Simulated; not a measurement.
# Sr2Cu3Cl2O4, LDA +U: a self-consistent calculation at fixed positions

Program: an electronic-structure code (development build), plane waves with its own PAW datasets. The cell matches entry 2002173 of the Crystallography Open Database, at 0.962 times its volume per atom.

## Input

Lengths are in Å, energies in eV and positions fractional. Keys for the starting density, mixing and convergence are left out.

```yaml
crystal:
  lattice:
    - [-2.69614616, 2.69614616, 6.21515494]
    - [2.69614616, -2.69614616, 6.21515494]
    - [2.69614616, 2.69614616, -6.21515494]
  atoms:
    - { symbol: Sr, position: [0.362, 0.362, 0.0], spin: 0.0 }
    - { symbol: Sr, position: [0.638, 0.638, 0.0], spin: 0.0 }
    - { symbol: Cu, position: [0.5, 0.0, 0.5], spin: 1.0 }
    - { symbol: Cu, position: [0.0, 0.5, 0.5], spin: -1.0 }
    - { symbol: Cu, position: [0.0, 0.0, 0.0], spin: -1.0 }
    - { symbol: Cl, position: [0.75, 0.25, 0.5], spin: 0.0 }
    - { symbol: Cl, position: [0.25, 0.75, 0.5], spin: 0.0 }
    - { symbol: O, position: [0.25, 0.25, 0.5], spin: 0.0 }
    - { symbol: O, position: [0.25, 0.75, 0.0], spin: 0.0 }
    - { symbol: O, position: [0.75, 0.75, 0.5], spin: 0.0 }
    - { symbol: O, position: [0.75, 0.25, 0.0], spin: 0.0 }
kpoints:
  mp_grid: { grid: [4, 4, 5], shift: [0.0, 0.0, 0.5] }
magnetization:
  spin_polarized: true
scf:
  occupations: { method: fermi_dirac }
hamiltonian:
  pseudopotentials: { kind: paw }
  xc: lda
  hubbard:
    projectors: all-electron-ortho-atomic
    sites: [{ species: Cu, l: d, u: 7.6, j: 0.96 }]
basis:
  ecutwfc: 420
```

## Result

- Free energy: -30868.3005 eV per cell, -2806.2091 eV per atom (its zero depends on the PAW datasets)
- Energy extrapolated to zero smearing: -30868.2938 eV per cell
- Valence electrons: 115
- k-points at the start of the run: 42
- Spin: collinear
- Total spin moment of the cell: about -1.0 μB

Electrons near each atom are the smooth valence density's integral over a sphere (radii in Å: Sr 1.40, Cu 1.40, Cl 1.28, O 0.95). The spheres may overlap, only waves up to 11 Å⁻¹ are summed, and the values aren't ionic charges. The spin moments are the program's own, from other spheres that don't overlap.

| Atom | Electrons | Spin moment, μB |
|---|---|---|
| Sr 1 | 8.10 | -0.01 |
| Sr 2 | 8.10 | -0.01 |
| Cu 3 | 19.44 | 0.51 |
| Cu 4 | 19.44 | -0.50 |
| Cu 5 | 19.44 | -0.60 |
| Cl 6 | 6.20 | 0.00 |
| Cl 7 | 6.20 | 0.00 |
| O 8 | 5.69 | -0.08 |
| O 9 | 5.69 | -0.08 |
| O 10 | 5.69 | -0.08 |
| O 11 | 5.69 | -0.08 |

Long-wave Fourier components of the smooth valence density, as its integral over the cell times exp(-iG·r), in electrons:

| h k l | d, Å | Re | Im |
|---|---|---|---|
| 1 1 -1 | 6.215 | 61.0 | 0.00 |
| 0 1 0 | 4.947 | 7.68 | 0.00 |
| 0 1 -1 | 4.947 | 7.68 | 0.00 |
| 1 0 0 | 4.947 | 7.68 | 0.00 |
| 1 0 -1 | 4.947 | 7.68 | 0.00 |
| 0 0 1 | 3.813 | -13.3 | 0.00 |
| 1 -1 0 | 3.813 | -13.3 | 0.00 |
| 1 2 -2 | 3.285 | 23.8 | 0.00 |
| 1 2 -1 | 3.285 | 23.8 | 0.00 |
| 2 1 -2 | 3.285 | 23.8 | 0.00 |
| 2 1 -1 | 3.285 | 23.8 | 0.00 |
| 2 0 -1 | 3.250 | -8.69 | 0.00 |
| 0 2 -1 | 3.250 | -8.69 | 0.00 |
| 1 1 0 | 3.250 | -8.69 | 0.00 |

This state isn't known to be the ground state.
